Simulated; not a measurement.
# Ba4O11FBi4, r2SCAN: a self-consistent calculation at fixed positions

Program: an electronic-structure code (development build), plane waves with its own PAW datasets. The cell is a crystal's, with a point defect. It was generated, and needn't be a real material.

## Input

Lengths are in Å, energies in eV and positions fractional. Keys for the starting density, mixing and convergence are left out.

```yaml
crystal:
  lattice:
    - [-0.165813, 6.172291, 8.694527]
    - [2.986248, -3.088162, 4.305056]
    - [3.218029, 3.121415, -4.415531]
  atoms:
    - { symbol: Ba, position: [0.144181, 0.630525, 0.386167] }
    - { symbol: Ba, position: [0.616338, 0.118768, 0.866627] }
    - { symbol: Ba, position: [0.368266, 0.884303, 0.102683] }
    - { symbol: Ba, position: [0.860751, 0.423017, 0.650406] }
    - { symbol: O, position: [0.137954, 0.150367, 0.924449] }
    - { symbol: O, position: [0.611487, 0.710421, 0.445432] }
    - { symbol: O, position: [0.380208, 0.291178, 0.592874] }
    - { symbol: F, position: [0.88104, 0.781881, 0.077694] }
    - { symbol: Bi, position: [0.998207, 0.00194, 0.000136] }
    - { symbol: Bi, position: [0.48265, 0.509478, 0.509192] }
    - { symbol: O, position: [0.102708, 0.101676, 0.409261] }
    - { symbol: O, position: [0.616408, 0.59456, 0.927991] }
    - { symbol: O, position: [0.148212, 0.609837, 0.834355] }
    - { symbol: O, position: [0.64037, 0.130503, 0.313882] }
    - { symbol: O, position: [0.389143, 0.411701, 0.068119] }
    - { symbol: O, position: [0.893378, 0.913167, 0.633469] }
    - { symbol: O, position: [0.363433, 0.914643, 0.697216] }
    - { symbol: O, position: [0.861679, 0.353648, 0.15422] }
    - { symbol: Bi, position: [0.262956, 0.219878, 0.760016] }
    - { symbol: Bi, position: [0.718907, 0.743792, 0.230583] }
kpoints:
  mp_grid: { grid: [2, 4, 4], shift: [0.5, 0.0, 0.5] }
magnetization:
  spin_polarized: false
scf:
  occupations: { method: fermi_dirac }
  lower_state_search: "off"
hamiltonian:
  pseudopotentials: { kind: paw }
  xc: r2scan
total_charge: -1
basis:
  ecutwfc: 500
```

## Result

- Free energy: -80560.4953 eV per cell, -4028.0248 eV per atom (its zero depends on the PAW datasets)
- Energy extrapolated to zero smearing: -80560.4852 eV per cell
- Valence electrons: 174
- k-points at the start of the run: 16
- Spin: not polarised

Electrons near each atom are the smooth valence density's integral over a sphere (radii in Å: Ba 1.40, O 0.95, F 0.96, Bi 1.40). The spheres may overlap, only waves up to 11 Å⁻¹ are summed, and the values aren't ionic charges.

| Atom | Electrons |
|---|---|
| Ba 1 | 7.35 |
| Ba 2 | 7.41 |
| Ba 3 | 7.40 |
| Ba 4 | 7.34 |
| O 5 | 5.71 |
| O 6 | 5.72 |
| O 7 | 5.73 |
| F 8 | 6.78 |
| Bi 9 | 12.93 |
| Bi 10 | 12.74 |
| O 11 | 5.62 |
| O 12 | 5.88 |
| O 13 | 5.62 |
| O 14 | 5.68 |
| O 15 | 5.73 |
| O 16 | 5.64 |
| O 17 | 5.95 |
| O 18 | 5.66 |
| Bi 19 | 13.65 |
| Bi 20 | 13.45 |

Long-wave Fourier components of the smooth valence density, as its integral over the cell times exp(-iG·r), in electrons:

| h k l | d, Å | Re | Im |
|---|---|---|---|
| 1 0 0 | 10.070 | -4.89 | -2.20 |
| 0 0 1 | 5.362 | 7.42 | 4.96 |
| 1 1 -1 | 5.261 | 0.53 | 1.35 |
| 0 1 0 | 5.211 | 3.81 | 1.86 |
| 1 0 -1 | 5.149 | -7.28 | 2.68 |
| 0 1 -1 | 5.054 | -3.42 | -2.04 |
| 2 0 0 | 5.035 | -0.83 | 1.53 |
| 1 1 0 | 4.955 | -2.49 | -3.14 |
| 1 0 1 | 4.404 | 40.5 | 1.71 |
| 1 -1 0 | 4.358 | 39.0 | -3.61 |
| 2 1 -1 | 4.351 | 33.4 | 3.89 |
| 2 0 -1 | 4.070 | 5.77 | 2.44 |
| 1 -1 1 | 4.019 | 9.30 | -2.38 |
| 2 1 0 | 3.942 | 6.12 | -1.45 |

This state isn't known to be the ground state.
